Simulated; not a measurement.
# LuBi2O4BrMg2In2, r2SCAN: a self-consistent calculation at fixed positions

Program: an electronic-structure code (development build), plane waves with its own PAW datasets. The cell is a stack of two films. It was generated, and needn't be a real material.

## Input

Lengths are in Å, energies in eV and positions fractional. Keys for the starting density, mixing and convergence are left out.

```yaml
crystal:
  lattice:
    - [4.328617, -0.010183, 0.004539]
    - [-0.009956, 4.222514, -0.004878]
    - [0.015075, -0.016573, 14.276492]
  atoms:
    - { symbol: Lu, position: [0.171131, 0.973549, 0.330628] }
    - { symbol: Bi, position: [0.642645, 0.439081, 0.180053] }
    - { symbol: Bi, position: [0.668845, 0.444287, 0.497233] }
    - { symbol: O, position: [0.64883, 0.951035, 0.267151] }
    - { symbol: O, position: [0.149658, 0.424194, 0.256147] }
    - { symbol: O, position: [0.652285, 0.931577, 0.418169] }
    - { symbol: O, position: [0.131653, 0.4513, 0.41532] }
    - { symbol: Br, position: [0.17065, 0.922929, 0.062514] }
    - { symbol: Mg, position: [0.652142, 0.814571, 0.691305] }
    - { symbol: Mg, position: [0.187066, 0.80101, 0.877496] }
    - { symbol: In, position: [0.178682, 0.284228, 0.691127] }
    - { symbol: In, position: [0.661712, 0.299863, 0.879233] }
kpoints:
  mp_grid: { grid: [4, 4, 2], shift: [0.5, 0.5, 0.5] }
magnetization:
  spin_polarized: false
scf:
  occupations: { method: fermi_dirac, width: 0.0183 }
  lower_state_search: "off"
hamiltonian:
  pseudopotentials: { kind: paw }
  xc: r2scan
basis:
  ecutwfc: 500
```

## Result

- Free energy: -59712.2016 eV per cell, -4976.0168 eV per atom (its zero depends on the PAW datasets)
- Energy extrapolated to zero smearing: -59712.2013 eV per cell
- Valence electrons: 132
- k-points at the start of the run: 16
- Spin: not polarised

Electrons near each atom are the smooth valence density's integral over a sphere (radii in Å: Lu 1.40, Bi 1.40, O 0.95, Br 1.40, Mg 1.40, In 1.40). The spheres may overlap, only waves up to 11 Å⁻¹ are summed, and the values aren't ionic charges.

| Atom | Electrons |
|---|---|
| Lu 1 | 22.82 |
| Bi 2 | 12.47 |
| Bi 3 | 12.58 |
| O 4 | 5.62 |
| O 5 | 5.65 |
| O 6 | 5.58 |
| O 7 | 5.59 |
| Br 8 | 6.09 |
| Mg 9 | 8.82 |
| Mg 10 | 8.80 |
| In 11 | 11.45 |
| In 12 | 11.42 |

Long-wave Fourier components of the smooth valence density, as its integral over the cell times exp(-iG·r), in electrons:

| h k l | d, Å | Re | Im |
|---|---|---|---|
| 0 0 1 | 14.276 | -17.0 | -18.7 |
| 0 0 2 | 7.138 | -23.2 | 24.1 |
| 0 0 3 | 4.759 | 7.62 | 3.86 |
| 1 0 0 | 4.329 | -1.73 | -5.55 |
| 0 1 0 | 4.223 | 5.31 | -5.71 |
| 1 0 1 | 4.145 | -9.80 | -5.37 |
| 1 0 -1 | 4.140 | 6.11 | 5.43 |
| 0 1 -1 | 4.052 | -3.63 | 10.5 |
| 0 1 1 | 4.046 | 1.02 | -8.12 |
| 1 0 2 | 3.705 | 10.8 | 21.4 |
| 1 0 -2 | 3.698 | -18.7 | 2.38 |
| 0 1 -2 | 3.638 | -7.28 | -18.4 |
| 0 1 2 | 3.631 | -16.4 | 19.9 |
| 0 0 4 | 3.569 | -11.0 | 12.3 |

This state isn't known to be the ground state.
